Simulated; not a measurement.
# Cd2O2Br2H2, a composed functional: a self-consistent calculation at fixed positions

Program: an electronic-structure code (development build), plane waves with its own PAW datasets. The cell is a known structure type with other elements put in, at an estimated volume. It was generated, and needn't be a real material.

## Input

Lengths are in Å, energies in eV and positions fractional. Keys for the starting density, mixing and convergence are left out.

```yaml
crystal:
  lattice:
    - [3.775866, 0.0, 0.0]
    - [-1.887933, 3.269996, 0.0]
    - [0.0, 0.0, 10.540547]
  atoms:
    - { symbol: Cd, position: [0.3333, 0.6667, 0.00791] }
    - { symbol: Cd, position: [0.6666, 0.3333, 0.50791] }
    - { symbol: O, position: [0.0, 0.0, 0.0892] }
    - { symbol: O, position: [0.0, 0.0, 0.5892] }
    - { symbol: Br, position: [0.3333, 0.6667, 0.3433] }
    - { symbol: Br, position: [0.6666, 0.3333, 0.8433] }
    - { symbol: H, position: [0.0, 0.0, 0.18] }
    - { symbol: H, position: [0.0, 0.0, 0.68] }
kpoints:
  mp_grid: { grid: [6, 6, 2], shift: [0.0, 0.0, 0.0] }
magnetization:
  spin_polarized: false
scf:
  occupations: { method: methfessel_paxton, width: 0.0788 }
  lower_state_search: "off"
hamiltonian:
  pseudopotentials: { kind: paw }
  xc: { exchange: slater, correlation: pbe }
basis:
  ecutwfc: 420
```

## Result

- Free energy: -22562.7654 eV per cell, -2820.3457 eV per atom (its zero depends on the PAW datasets)
- Energy extrapolated to zero smearing: -22562.7654 eV per cell
- Valence electrons: 68
- k-points at the start of the run: 26
- Spin: not polarised

Electrons near each atom are the smooth valence density's integral over a sphere (radii in Å: Cd 1.40, O 0.95, Br 1.40, H 0.66). The spheres may overlap, only waves up to 11 Å⁻¹ are summed, and the values aren't ionic charges.

| Atom | Electrons |
|---|---|
| Cd 1 | 18.61 |
| Cd 2 | 18.61 |
| O 3 | 5.73 |
| O 4 | 5.73 |
| Br 5 | 6.04 |
| Br 6 | 6.04 |
| H 7 | 1.06 |
| H 8 | 1.06 |

Long-wave Fourier components of the smooth valence density, as the integral over the cell of the density times exp(-iG·r), in electrons:

| h k l | d, Å | Re | Im |
|---|---|---|---|
| 0 0 2 | 5.270 | 34.0 | -4.79 |
| 0 1 0 | 3.270 | -6.95 | 0.00 |
| 1 0 0 | 3.270 | -6.96 | -0.01 |
| 1 -1 0 | 3.270 | -6.96 | -0.01 |
| 0 1 1 | 3.123 | 5.52 | 20.9 |
| 0 1 -1 | 3.123 | -5.52 | 20.9 |
| 1 0 1 | 3.123 | -5.51 | -20.9 |
| 1 0 -1 | 3.123 | 5.53 | -20.9 |
| 1 -1 1 | 3.123 | 5.51 | 20.9 |
| 1 -1 -1 | 3.123 | -5.53 | 20.9 |
| 0 1 2 | 2.779 | -8.61 | -9.31 |
| 0 1 -2 | 2.779 | -8.61 | 9.31 |
| 1 0 2 | 2.779 | -8.62 | -9.31 |
| 1 0 -2 | 2.779 | -8.62 | 9.30 |

This state isn't known to be the ground state.
